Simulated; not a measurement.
# Ti2P2, PBE with spin-orbit coupling: a self-consistent calculation at fixed positions

Program: an electronic-structure code (development build), plane waves with its own PAW datasets. The cell is a known structure type with other elements put in, at an estimated volume. It was generated, and needn't be a real material.

## Input

Lengths are in Å, energies in eV and positions fractional. Keys for the starting density, mixing and convergence are left out.

```yaml
crystal:
  lattice:
    - [1.63351476, 2.82932907, 0.0]
    - [-1.63351476, 2.82932907, 0.0]
    - [0.0, 0.0, 6.38138687]
  atoms:
    - { symbol: Ti, position: [0.0, 0.0, 0.0], spin: 1, spin_axis: [0.0, 0.0, 1.0] }
    - { symbol: Ti, position: [0.0, 0.0, 0.5], spin: 1, spin_axis: [0.0, 0.0, 1.0] }
    - { symbol: P, position: [0.66667, 0.66666, 0.25] }
    - { symbol: P, position: [0.66667, 0.66666, 0.75] }
kpoints:
  mp_grid: { grid: [6, 6, 3], shift: [0.0, 0.0, 0.5] }
magnetization:
  noncollinear: true
  spin_orbit: true
scf:
  occupations: { method: fermi_dirac }
hamiltonian:
  pseudopotentials: { kind: paw_fr }
  xc: pbe
basis:
  ecutwfc: 420
```

## Result

- Free energy: -6514.8269 eV per cell, -1628.7067 eV per atom (its zero depends on the PAW datasets)
- Energy extrapolated to zero smearing: -6514.7738 eV per cell
- Valence electrons: 34
- k-points at the start of the run: 20
- Spin: spinor wavefunctions
- Total spin moment of the cell: about (0.0, 0.0, 1.1) μB

Electrons near each atom are the smooth valence density's integral over a sphere (radii in Å: Ti 1.40, P 1.39). The spheres may overlap, only waves up to 11 Å⁻¹ are summed, and the values aren't ionic charges. The spin moments are the program's own, under a smooth weight round each atom that overlaps its neighbours', so an atom can show some of a neighbour's spin and they needn't add up to the total.

| Atom | Electrons | Spin moment (x, y, z), μB |
|---|---|---|
| Ti 1 | 11.24 | 0.00, 0.00, 0.35 |
| Ti 2 | 11.24 | 0.00, 0.00, 0.35 |
| P 3 | 4.94 | 0.00, 0.00, 0.03 |
| P 4 | 4.94 | 0.00, 0.00, 0.03 |

Long-wave Fourier components of the smooth valence density, as its integral over the cell times exp(-iG·r), in electrons:

| h k l | d, Å | Re | Im |
|---|---|---|---|
| 0 0 2 | 3.191 | 11.1 | 0.00 |
| 1 1 0 | 2.829 | 12.4 | -2.77 |
| 0 1 0 | 2.829 | 12.4 | 2.77 |
| 1 0 0 | 2.829 | 12.4 | 2.77 |
| 0 1 2 | 2.117 | 10.8 | -0.81 |
| 0 1 -2 | 2.117 | 10.8 | -0.81 |
| 1 0 2 | 2.117 | 10.8 | -0.81 |
| 1 0 -2 | 2.117 | 10.8 | -0.81 |
| 1 1 2 | 2.117 | 10.8 | 0.81 |
| 1 1 -2 | 2.117 | 10.8 | 0.81 |
| 1 2 0 | 1.633 | 6.95 | 0.00 |
| 2 1 0 | 1.633 | 6.95 | 0.00 |
| 1 -1 0 | 1.633 | 6.95 | 0.00 |
| 0 0 4 | 1.595 | 6.35 | 0.00 |

This state isn't known to be the ground state.
